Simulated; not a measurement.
# Pu, r2SCAN: a self-consistent calculation at fixed positions

Program: an electronic-structure code (development build), plane waves with its own PAW datasets. The cell matches entry 9008481 of the Crystallography Open Database, at 1.006 times its volume per atom.

## Input

Lengths are in Å, energies in eV and positions fractional. Keys for the starting density, mixing and convergence are left out.

```yaml
crystal:
  lattice:
    - [0.0, 2.32302334, 2.32302334]
    - [2.32302334, 0.0, 2.32302334]
    - [2.32302334, 2.32302334, 0.0]
  atoms:
    - { symbol: Pu, position: [0.0, 0.0, 0.0] }
kpoints:
  mp_grid: { grid: [7, 7, 7], shift: [0.0, 0.0, 0.0] }
magnetization:
  spin_polarized: false
scf:
  occupations: { method: fermi_dirac, width: 0.0857 }
hamiltonian:
  pseudopotentials: { kind: paw }
  xc: r2scan
basis:
  ecutwfc: 500
```

## Result

- Free energy: -15075.9325 eV per cell, -15075.9325 eV per atom (its zero depends on the PAW datasets)
- Energy extrapolated to zero smearing: -15075.8560 eV per cell
- Valence electrons: 16
- k-points at the start of the run: 172 (the crystal's symmetry wasn't imposed)
- Spin: not polarised

Electrons near each atom are the smooth valence density's integral over a sphere (radii in Å: Pu 1.40). The spheres may overlap, only waves up to 11 Å⁻¹ are summed, and the values aren't ionic charges.

| Atom | Electrons |
|---|---|
| Pu 1 | 13.43 |

Long-wave Fourier components of the smooth valence density, as the integral over the cell of the density times exp(-iG·r), in electrons:

| h k l | d, Å | Re | Im |
|---|---|---|---|
| 0 0 1 | 2.682 | 6.22 | 0.00 |
| 0 1 0 | 2.682 | 6.22 | 0.00 |
| 1 0 0 | 2.682 | 6.22 | 0.00 |
| 1 1 1 | 2.682 | 6.22 | 0.00 |
| 0 1 1 | 2.323 | 4.78 | 0.00 |
| 1 0 1 | 2.323 | 4.78 | 0.00 |
| 1 1 0 | 2.323 | 4.78 | 0.00 |
| 0 1 -1 | 1.643 | 1.76 | 0.00 |
| 1 0 -1 | 1.643 | 1.76 | 0.00 |
| 1 1 2 | 1.643 | 1.76 | 0.00 |
| 1 2 1 | 1.643 | 1.76 | 0.00 |
| 1 -1 0 | 1.643 | 1.76 | 0.00 |
| 2 1 1 | 1.643 | 1.76 | 0.00 |
| 0 1 2 | 1.401 | 0.66 | 0.00 |

This state isn't known to be the ground state.
